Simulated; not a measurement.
# Ba4Si3N8, a composed functional: a self-consistent calculation at fixed positions

Program: an electronic-structure code (development build), plane waves with its own PAW datasets. The cell is a crystal's, with a point defect. It was generated, and needn't be a real material.

## Input

Lengths are in Å, energies in eV and positions fractional. Keys for the starting density, mixing and convergence are left out.

```yaml
crystal:
  lattice:
    - [5.649877, 0.002158, -0.048067]
    - [2.822751, -5.811448, 0.026102]
    - [0.065053, 0.066948, -7.702602]
  atoms:
    - { symbol: Ba, position: [0.326604, 0.33389, 0.942934] }
    - { symbol: Ba, position: [0.149148, 0.655904, 0.444388] }
    - { symbol: Ba, position: [0.6415, 0.676192, 0.063628] }
    - { symbol: Ba, position: [0.867453, 0.303888, 0.558306] }
    - { symbol: Si, position: [0.411288, 0.124013, 0.36173] }
    - { symbol: Si, position: [0.945399, 0.10926, 0.155077] }
    - { symbol: Si, position: [0.541434, 0.90485, 0.650903] }
    - { symbol: "N", position: [0.390207, 0.17325, 0.57422] }
    - { symbol: "N", position: [0.080605, 0.817596, 0.09204] }
    - { symbol: "N", position: [0.599947, 0.79089, 0.41925] }
    - { symbol: "N", position: [0.898565, 0.195514, 0.904807] }
    - { symbol: "N", position: [0.359262, 0.783994, 0.752049] }
    - { symbol: "N", position: [0.157653, 0.1781, 0.259105] }
    - { symbol: "N", position: [0.654792, 0.196597, 0.257711] }
    - { symbol: "N", position: [0.844521, 0.80631, 0.746089] }
kpoints:
  mp_grid: { grid: [4, 3, 3], shift: [0.0, 0.5, 0.0] }
magnetization:
  spin_polarized: false
scf:
  occupations: { method: fermi_dirac }
  lower_state_search: "off"
hamiltonian:
  pseudopotentials: { kind: paw }
  xc: { exchange: b88, correlation: pbe }
total_charge: 2
basis:
  ecutwfc: 420
```

## Result

- Free energy: -28910.5270 eV per cell, -1927.3685 eV per atom (its zero depends on the PAW datasets)
- Energy extrapolated to zero smearing: -28910.3213 eV per cell
- Valence electrons: 90
- k-points at the start of the run: 19
- Spin: not polarised

Electrons near each atom are the smooth valence density's integral over a sphere (radii in Å: Ba 1.40, Si 1.40, N 1.02). The spheres may overlap, only waves up to 11 Å⁻¹ are summed, and the values aren't ionic charges.

| Atom | Electrons |
|---|---|
| Ba 1 | 7.31 |
| Ba 2 | 7.34 |
| Ba 3 | 7.33 |
| Ba 4 | 7.38 |
| Si 5 | 5.91 |
| Si 6 | 5.53 |
| Si 7 | 5.64 |
| N 8 | 5.20 |
| N 9 | 4.62 |
| N 10 | 4.75 |
| N 11 | 4.45 |
| N 12 | 4.60 |
| N 13 | 5.29 |
| N 14 | 5.03 |
| N 15 | 4.60 |

Long-wave Fourier components of the smooth valence density, as its integral over the cell times exp(-iG·r), in electrons:

| h k l | d, Å | Re | Im |
|---|---|---|---|
| 0 0 1 | 7.701 | -3.39 | -2.74 |
| 0 1 0 | 5.812 | 6.02 | -2.20 |
| 1 0 0 | 5.082 | -1.02 | -0.52 |
| 1 1 0 | 5.080 | -3.04 | -2.15 |
| 0 1 -1 | 4.678 | 2.10 | 1.87 |
| 0 1 1 | 4.601 | -5.50 | -1.01 |
| 1 0 1 | 4.287 | 2.17 | -0.34 |
| 1 1 1 | 4.255 | 6.97 | -1.47 |
| 1 1 -1 | 4.226 | 6.09 | 1.83 |
| 1 0 -1 | 4.198 | 3.36 | 2.16 |
| 0 0 2 | 3.850 | 4.71 | -0.99 |
| 0 1 -2 | 3.236 | -10.7 | 1.92 |
| 1 -1 0 | 3.196 | 0.97 | 2.98 |
| 1 2 0 | 3.195 | -1.54 | -1.94 |

This state isn't known to be the ground state.
